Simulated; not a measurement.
# Cd2Cl2O2H2, PBE with spin-orbit coupling: a self-consistent calculation at fixed positions

Program: an electronic-structure code (development build), plane waves with its own PAW datasets. The cell is strained, with displaced atoms. It was generated, and needn't be a real material.

## Input

Lengths are in Å, energies in eV and positions fractional. Keys for the starting density, mixing and convergence are left out.

```yaml
crystal:
  lattice:
    - [1.753078, 3.096131, 0.004797]
    - [-1.742678, 3.090127, -0.018092]
    - [0.064227, -0.021538, 9.949496]
  atoms:
    - { symbol: Cd, position: [0.323729, 0.341774, 0.003532] }
    - { symbol: Cd, position: [0.664389, 0.669894, 0.497343] }
    - { symbol: Cl, position: [0.327856, 0.338927, 0.336937] }
    - { symbol: Cl, position: [0.667257, 0.660387, 0.834997] }
    - { symbol: O, position: [0.006896, 0.977831, 0.096525] }
    - { symbol: O, position: [0.993664, 0.004011, 0.600833] }
    - { symbol: H, position: [0.996243, 0.999412, 0.999964] }
    - { symbol: H, position: [0.999792, 0.01033, 0.496414] }
kpoints:
  mp_grid: { grid: [6, 6, 2], shift: [0.5, 0.5, 0.0] }
magnetization:
  noncollinear: true
  spin_orbit: true
scf:
  occupations: { method: fermi_dirac }
hamiltonian:
  pseudopotentials: { kind: paw_fr }
  xc: pbe
basis:
  ecutwfc: 420
```

## Result

- Free energy: -19839.9876 eV per cell, -2479.9985 eV per atom (its zero depends on the PAW datasets)
- Energy extrapolated to zero smearing: -19839.9876 eV per cell
- Valence electrons: 68
- k-points at the start of the run: 36
- Spin: spinor wavefunctions, with every site's spin moment under 0.01 μB

Electrons near each atom are the smooth valence density's integral over a sphere (radii in Å: Cd 1.40, Cl 1.28, O 0.95, H 0.66). The spheres may overlap, only waves up to 11 Å⁻¹ are summed, and the values aren't ionic charges.

| Atom | Electrons |
|---|---|
| Cd 1 | 18.86 |
| Cd 2 | 18.84 |
| Cl 3 | 6.27 |
| Cl 4 | 6.24 |
| O 5 | 5.83 |
| O 6 | 5.72 |
| H 7 | 1.14 |
| H 8 | 0.97 |

Long-wave Fourier components of the smooth valence density, as its integral over the cell times exp(-iG·r), in electrons:

| h k l | d, Å | Re | Im |
|---|---|---|---|
| 0 0 1 | 9.949 | 0.03 | -0.57 |
| 0 0 2 | 4.974 | 33.6 | -0.83 |
| 0 0 3 | 3.316 | 0.33 | -1.97 |
| 1 1 0 | 3.093 | -7.20 | 0.41 |
| 1 0 0 | 3.048 | -6.37 | -0.55 |
| 0 1 0 | 3.039 | -7.66 | 0.98 |
| 1 1 -1 | 2.957 | -5.27 | 19.8 |
| 1 1 1 | 2.950 | 5.48 | 20.6 |
| 1 0 1 | 2.922 | -4.40 | -20.1 |
| 0 1 -1 | 2.917 | 3.74 | -19.3 |
| 1 0 -1 | 2.907 | 6.18 | -20.5 |
| 0 1 1 | 2.895 | -5.20 | -18.6 |
| 1 1 -2 | 2.632 | -8.75 | 10.3 |
| 1 1 2 | 2.622 | -6.22 | -9.83 |

This state isn't known to be the ground state.
